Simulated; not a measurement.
# Ba2Zn2S2O2, PBE with spin-orbit coupling: a self-consistent calculation at fixed positions

Program: an electronic-structure code (development build), plane waves with its own PAW datasets. The cell matches entry 4310117 of the Crystallography Open Database, at 1.018 times its volume per atom.

## Input

Lengths are in Å, energies in eV and positions fractional. Keys for the starting density, mixing and convergence are left out.

```yaml
crystal:
  lattice:
    - [3.986186, 0.0, 0.0]
    - [1.993093, -6.466447, 0.0]
    - [0.0, 0.0, -6.154999]
  atoms:
    - { symbol: Ba, position: [0.39205, 0.2159, 0.75] }
    - { symbol: Ba, position: [0.60795, 0.7841, 0.25] }
    - { symbol: Zn, position: [0.09778, 0.80444, 0.75] }
    - { symbol: Zn, position: [0.90222, 0.19556, 0.25] }
    - { symbol: S, position: [0.69394, 0.61212, 0.75] }
    - { symbol: S, position: [0.30606, 0.38788, 0.25] }
    - { symbol: O, position: [0.0, 0.0, 0.0] }
    - { symbol: O, position: [0.0, 0.0, 0.5] }
kpoints:
  mp_grid: { grid: [5, 3, 3], shift: [0.0, 0.5, 0.0] }
magnetization:
  noncollinear: true
  spin_orbit: true
scf:
  occupations: { method: fermi_dirac }
hamiltonian:
  pseudopotentials: { kind: paw_fr }
  xc: pbe
basis:
  ecutwfc: 420
```

## Result

- Free energy: -21495.2676 eV per cell, -2686.9084 eV per atom (its zero depends on the PAW datasets)
- Energy extrapolated to zero smearing: -21495.2676 eV per cell
- Valence electrons: 68
- k-points at the start of the run: 16
- Spin: spinor wavefunctions, with every site's spin moment under 0.01 μB

Electrons near each atom are the smooth valence density's integral over a sphere (radii in Å: Ba 1.40, Zn 1.40, S 1.32, O 0.95). The spheres may overlap, only waves up to 11 Å⁻¹ are summed, and the values aren't ionic charges.

| Atom | Electrons |
|---|---|
| Ba 1 | 7.38 |
| Ba 2 | 7.38 |
| Zn 3 | 11.61 |
| Zn 4 | 11.61 |
| S 5 | 5.40 |
| S 6 | 5.40 |
| O 7 | 5.64 |
| O 8 | 5.64 |

Long-wave Fourier components of the smooth valence density, as its integral over the cell times exp(-iG·r), in electrons:

| h k l | d, Å | Re | Im |
|---|---|---|---|
| 0 1 0 | 6.466 | 14.2 | 0.00 |
| 0 1 1 | 4.458 | -12.8 | 0.00 |
| 0 1 -1 | 4.458 | 12.8 | 0.00 |
| 1 0 0 | 3.809 | 15.3 | 0.00 |
| 1 1 0 | 3.809 | 15.3 | 0.00 |
| 1 0 1 | 3.239 | 9.25 | 0.00 |
| 1 0 -1 | 3.239 | -9.25 | 0.00 |
| 1 1 1 | 3.239 | -9.25 | 0.00 |
| 1 1 -1 | 3.239 | 9.25 | 0.00 |
| 0 2 0 | 3.233 | -10.2 | 0.00 |
| 0 0 2 | 3.078 | -20.4 | 0.00 |
| 1 2 0 | 2.927 | 11.9 | 0.00 |
| 1 -1 0 | 2.927 | 11.9 | 0.00 |
| 0 2 1 | 2.862 | -2.80 | 0.00 |

This state isn't known to be the ground state.
